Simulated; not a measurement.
# Nd2Ni2Mg10, PBE: a self-consistent calculation at fixed positions

Program: an electronic-structure code (development build), plane waves with its own PAW datasets. The cell is strained, with displaced atoms. It was generated, and needn't be a real material.

## Input

Lengths are in Å, energies in eV and positions fractional. Keys for the starting density, mixing and convergence are left out.

```yaml
crystal:
  lattice:
    - [4.301052, -0.006312, -0.068421]
    - [2.157559, -4.995274, -0.144316]
    - [0.210542, -0.304097, -13.547081]
  atoms:
    - { symbol: Nd, position: [0.625349, 0.771773, 0.759964] }
    - { symbol: Nd, position: [0.366452, 0.211747, 0.260716] }
    - { symbol: Ni, position: [0.294857, 0.336494, 0.752126] }
    - { symbol: Ni, position: [0.773916, 0.662277, 0.24866] }
    - { symbol: Mg, position: [0.906732, 0.169826, 0.858532] }
    - { symbol: Mg, position: [0.061147, 0.817946, 0.348583] }
    - { symbol: Mg, position: [0.040166, 0.798733, 0.13968] }
    - { symbol: Mg, position: [0.923513, 0.181953, 0.647995] }
    - { symbol: Mg, position: [0.230086, 0.537965, 0.943339] }
    - { symbol: Mg, position: [0.791636, 0.400818, 0.430035] }
    - { symbol: Mg, position: [0.735985, 0.40309, 0.075958] }
    - { symbol: Mg, position: [0.156496, 0.587304, 0.581566] }
    - { symbol: Mg, position: [0.512241, 0.009235, 0.006887] }
    - { symbol: Mg, position: [0.502274, 0.990501, 0.516489] }
kpoints:
  mp_grid: { grid: [5, 4, 2], shift: [0.0, 0.5, 0.0] }
magnetization:
  spin_polarized: false
scf:
  occupations: { method: fermi_dirac }
  lower_state_search: "off"
hamiltonian:
  pseudopotentials: { kind: paw }
  xc: pbe
basis:
  ecutwfc: 420
```

## Result

- Free energy: -45576.0874 eV per cell, -3255.4348 eV per atom (its zero depends on the PAW datasets)
- Energy extrapolated to zero smearing: -45575.3989 eV per cell
- Valence electrons: 164
- k-points at the start of the run: 20
- Spin: not polarised

Electrons near each atom are the smooth valence density's integral over a sphere (radii in Å: Nd 1.40, Ni 1.38, Mg 1.40). The spheres may overlap, only waves up to 11 Å⁻¹ are summed, and the values aren't ionic charges.

| Atom | Electrons |
|---|---|
| Nd 1 | 11.58 |
| Nd 2 | 11.60 |
| Ni 3 | 17.60 |
| Ni 4 | 17.76 |
| Mg 5 | 9.08 |
| Mg 6 | 9.18 |
| Mg 7 | 9.33 |
| Mg 8 | 9.10 |
| Mg 9 | 9.02 |
| Mg 10 | 8.98 |
| Mg 11 | 9.03 |
| Mg 12 | 9.03 |
| Mg 13 | 9.00 |
| Mg 14 | 8.94 |

Long-wave Fourier components of the smooth valence density, as its integral over the cell times exp(-iG·r), in electrons:

| h k l | d, Å | Re | Im |
|---|---|---|---|
| 0 0 1 | 13.532 | 1.73 | 0.09 |
| 0 0 2 | 6.766 | -25.7 | -1.88 |
| 0 1 0 | 4.988 | -11.7 | -2.61 |
| 0 1 1 | 4.750 | 23.4 | -0.49 |
| 0 1 -1 | 4.614 | -26.5 | -1.46 |
| 0 0 3 | 4.511 | 3.41 | 1.04 |
| 0 1 2 | 4.103 | 11.2 | -1.94 |
| 1 1 0 | 3.951 | -23.0 | 10.9 |
| 1 0 0 | 3.946 | 5.89 | 5.11 |
| 0 1 -2 | 3.933 | 4.38 | -2.91 |
| 1 1 1 | 3.841 | -0.95 | 7.55 |
| 1 0 1 | 3.800 | 15.0 | -5.72 |
| 1 0 -1 | 3.777 | -24.6 | 7.16 |
| 1 1 -1 | 3.746 | 7.01 | 1.34 |

This state isn't known to be the ground state.
